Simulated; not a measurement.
# Lu2Os4, a composed functional: a self-consistent calculation at fixed positions

Program: an electronic-structure code (development build), plane waves with its own PAW datasets. The cell is a known structure type with other elements put in, at an estimated volume. It was generated, and needn't be a real material.

## Input

Lengths are in Å, energies in eV and positions fractional. Keys for the starting density, mixing and convergence are left out.

```yaml
crystal:
  lattice:
    - [0.0, 3.742579, 3.742579]
    - [3.742579, 0.0, 3.742579]
    - [3.742579, 3.742579, 0.0]
  atoms:
    - { symbol: Lu, position: [0.0, 0.0, 0.0] }
    - { symbol: Lu, position: [0.25, 0.25, 0.25] }
    - { symbol: Os, position: [0.625, 0.625, 0.625], spin: 2.0 }
    - { symbol: Os, position: [0.125, 0.625, 0.625], spin: 2.0 }
    - { symbol: Os, position: [0.625, 0.625, 0.125], spin: 2.0 }
    - { symbol: Os, position: [0.625, 0.125, 0.625], spin: 2.0 }
kpoints:
  mp_grid: { grid: [3, 3, 3], shift: [0, 0, 0] }
magnetization:
  spin_polarized: true
scf:
  occupations: { method: fermi_dirac }
hamiltonian:
  pseudopotentials: { kind: paw }
  xc: { preset: r2scan0, exx: 0.052 }
basis:
  ecutwfc: 500
```

## Result

The hybrid ran on the mesh above. Its free energy and density were then corrected to a 4×4×4 mesh, by adding the change that an r2SCAN run showed between the two meshes.

- Free energy: -75074.6251 eV per cell, -12512.4375 eV per atom (its zero depends on the PAW datasets)
- Valence electrons: 114
- k-points at the start of the run: 4
- Spin: collinear
- Total spin moment of the cell: about 0.2 μB

Electrons near each atom are the smooth valence density's integral over a sphere (radii in Å: Lu 1.40, Os 1.40). The spheres may overlap, only waves up to 11 Å⁻¹ are summed, and the values aren't ionic charges. The spin moments are the program's own, from other spheres that don't overlap.

| Atom | Electrons | Spin moment, μB |
|---|---|---|
| Lu 1 | 23.00 | -0.06 |
| Lu 2 | 23.00 | -0.06 |
| Os 3 | 15.10 | 0.34 |
| Os 4 | 15.10 | 0.34 |
| Os 5 | 15.10 | 0.34 |
| Os 6 | 15.10 | 0.34 |

Long-wave Fourier components of the smooth valence density, as the integral over the cell of the density times exp(-iG·r), in electrons:

| h k l | d, Å | Re | Im |
|---|---|---|---|
| 0 1 0 | 4.322 | 3.39 | -3.39 |
| 1 0 0 | 4.322 | 3.39 | -3.39 |
| 1 1 1 | 4.322 | 3.39 | 3.39 |
| 0 0 1 | 4.322 | 3.39 | -3.39 |
| 1 -1 0 | 2.646 | 31.6 | 0.00 |
| 1 2 1 | 2.646 | 31.6 | 0.00 |
| 2 1 1 | 2.646 | 31.6 | 0.00 |
| 0 1 -1 | 2.646 | 31.6 | 0.00 |
| 1 0 -1 | 2.646 | 31.6 | 0.00 |
| 1 1 2 | 2.646 | 31.6 | 0.00 |
| 0 2 1 | 2.257 | 22.9 | 22.9 |
| 1 1 -1 | 2.257 | 22.9 | -22.9 |
| 1 2 0 | 2.257 | 22.9 | 22.9 |
| 1 -1 1 | 2.257 | 22.9 | -22.9 |

This state isn't known to be the ground state. The atoms' spin moments are those before the correction to the finer mesh.
